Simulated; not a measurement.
# Ag4Sn2Li2, PBE: a self-consistent calculation at fixed positions

Program: an electronic-structure code (development build), plane waves with its own PAW datasets. The cell is strained, with displaced atoms. It was generated, and needn't be a real material.

## Input

Lengths are in Å, energies in eV and positions fractional. Keys for the starting density, mixing and convergence are left out.

```yaml
crystal:
  lattice:
    - [-3.30155, 0.111836, 3.451875]
    - [3.257154, -0.016233, 3.407479]
    - [-0.128069, 6.793213, 0.095603]
  atoms:
    - { symbol: Ag, position: [0.994595, 0.506011, 0.262736] }
    - { symbol: Ag, position: [0.495033, 0.99825, 0.749932] }
    - { symbol: Ag, position: [0.998208, 0.515819, 0.760849] }
    - { symbol: Ag, position: [0.495364, 0.00862, 0.251533] }
    - { symbol: Sn, position: [0.002244, 0.982788, 0.492892] }
    - { symbol: Sn, position: [0.497412, 0.511962, 0.998441] }
    - { symbol: Li, position: [0.005787, 0.996726, 0.996373] }
    - { symbol: Li, position: [0.51908, 0.51847, 0.495967] }
kpoints:
  mp_grid: { grid: [4, 4, 3], shift: [0.5, 0.0, 0.5] }
magnetization:
  spin_polarized: false
scf:
  occupations: { method: fermi_dirac }
  lower_state_search: "off"
hamiltonian:
  pseudopotentials: { kind: paw }
  xc: pbe
basis:
  ecutwfc: 420
```

## Result

- Free energy: -42821.7068 eV per cell, -5352.7133 eV per atom (its zero depends on the PAW datasets)
- Energy extrapolated to zero smearing: -42821.6727 eV per cell
- Valence electrons: 110
- k-points at the start of the run: 24
- Spin: not polarised

Electrons near each atom are the smooth valence density's integral over a sphere (radii in Å: Ag 1.40, Sn 1.40, Li 1.40). The spheres may overlap, only waves up to 11 Å⁻¹ are summed, and the values aren't ionic charges.

| Atom | Electrons |
|---|---|
| Ag 1 | 18.05 |
| Ag 2 | 18.03 |
| Ag 3 | 18.03 |
| Ag 4 | 18.04 |
| Sn 5 | 12.26 |
| Sn 6 | 12.24 |
| Li 7 | 2.63 |
| Li 8 | 2.65 |

Long-wave Fourier components of the smooth valence density, as the integral over the cell of the density times exp(-iG·r), in electrons:

| h k l | d, Å | Re | Im |
|---|---|---|---|
| 0 0 1 | 6.787 | -0.37 | -0.42 |
| 1 0 0 | 4.768 | 0.02 | -0.38 |
| 0 1 0 | 4.709 | 0.05 | 3.81 |
| 1 0 1 | 3.990 | -15.4 | -0.80 |
| 0 1 -1 | 3.884 | -13.6 | -0.10 |
| 0 1 1 | 3.854 | -17.1 | -0.81 |
| 1 0 -1 | 3.818 | -15.7 | 0.02 |
| 1 1 0 | 3.429 | -33.1 | 0.84 |
| 0 0 2 | 3.394 | -32.6 | 5.49 |
| 1 -1 0 | 3.277 | -32.2 | -4.24 |
| 1 1 1 | 3.095 | 0.18 | -1.03 |
| 1 1 -1 | 3.027 | 0.55 | -0.53 |
| 1 -1 1 | 2.996 | -0.05 | 1.32 |
| 1 -1 -1 | 2.908 | 0.65 | 1.86 |

This state isn't known to be the ground state.
